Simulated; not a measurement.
# Os2Ni4Pr4, PBE: a self-consistent calculation at fixed positions

Program: an electronic-structure code (development build), plane waves with its own PAW datasets. The cell is a known structure type with other elements put in, at an estimated volume. It was generated, and needn't be a real material.

## Input

Lengths are in Å, energies in eV and positions fractional. Keys for the starting density, mixing and convergence are left out.

```yaml
crystal:
  lattice:
    - [7.34500053, 0.0, 0.0]
    - [0.0, 7.34500053, 0.0]
    - [0.0, 0.0, 3.57688241]
  atoms:
    - { symbol: Os, position: [0.0, 0.0, 0.0], spin: 2.0 }
    - { symbol: Os, position: [0.5, 0.5, 0.0], spin: 2.0 }
    - { symbol: Ni, position: [0.377, 0.877, 0.0], spin: 2.0 }
    - { symbol: Ni, position: [0.123, 0.377, 0.0], spin: 2.0 }
    - { symbol: Ni, position: [0.623, 0.123, 0.0], spin: 2.0 }
    - { symbol: Ni, position: [0.877, 0.623, 0.0], spin: 2.0 }
    - { symbol: Pr, position: [0.1763, 0.6763, 0.5], spin: 2.0 }
    - { symbol: Pr, position: [0.3237, 0.1763, 0.5], spin: 2.0 }
    - { symbol: Pr, position: [0.8237, 0.3237, 0.5], spin: 2.0 }
    - { symbol: Pr, position: [0.6763, 0.8237, 0.5], spin: 2.0 }
kpoints:
  mp_grid: { grid: [3, 3, 5], shift: [0.0, 0.0, 0.0] }
magnetization:
  spin_polarized: true
scf:
  occupations: { method: fermi_dirac }
hamiltonian:
  pseudopotentials: { kind: paw }
  xc: pbe
basis:
  ecutwfc: 420
```

## Result

- Free energy: -73866.9340 eV per cell, -7386.6934 eV per atom (its zero depends on the PAW datasets)
- Energy extrapolated to zero smearing: -73866.4603 eV per cell
- Valence electrons: 156
- k-points at the start of the run: 23 (the crystal's symmetry wasn't imposed)
- Spin: collinear
- Total spin moment of the cell: about 6.3 μB

Electrons near each atom are the smooth valence density's integral over a sphere (radii in Å: Os 1.40, Ni 1.38, Pr 1.40). The spheres may overlap, only waves up to 11 Å⁻¹ are summed, and the values aren't ionic charges. The spin moments are the program's own, from other spheres that don't overlap.

| Atom | Electrons | Spin moment, μB |
|---|---|---|
| Os 1 | 14.50 | -0.49 |
| Os 2 | 14.50 | -0.49 |
| Ni 3 | 17.72 | -0.15 |
| Ni 4 | 17.72 | -0.15 |
| Ni 5 | 17.72 | -0.15 |
| Ni 6 | 17.72 | -0.15 |
| Pr 7 | 10.55 | 1.76 |
| Pr 8 | 10.55 | 1.76 |
| Pr 9 | 10.55 | 1.76 |
| Pr 10 | 10.55 | 1.76 |

Long-wave Fourier components of the smooth valence density, as its integral over the cell times exp(-iG·r), in electrons:

| h k l | d, Å | Re | Im |
|---|---|---|---|
| 1 1 0 | 5.194 | -14.6 | 0.00 |
| 1 -1 0 | 5.194 | -14.6 | 0.00 |
| 0 2 0 | 3.672 | 5.96 | 0.00 |
| 2 0 0 | 3.672 | 5.96 | 0.00 |
| 0 0 1 | 3.577 | 52.1 | 0.00 |
| 1 2 0 | 3.285 | 21.5 | 0.00 |
| 1 -2 0 | 3.285 | -21.5 | 0.00 |
| 2 1 0 | 3.285 | -21.5 | 0.00 |
| 2 -1 0 | 3.285 | 21.5 | 0.00 |
| 1 1 1 | 2.946 | -5.66 | 0.00 |
| 1 1 -1 | 2.946 | -5.66 | 0.00 |
| 1 -1 1 | 2.946 | -5.66 | 0.00 |
| 1 -1 -1 | 2.946 | -5.66 | 0.00 |
| 2 2 0 | 2.597 | 21.7 | 0.00 |

This state isn't known to be the ground state. An open f shell has many self-consistent states, and a run often ends in a higher one.
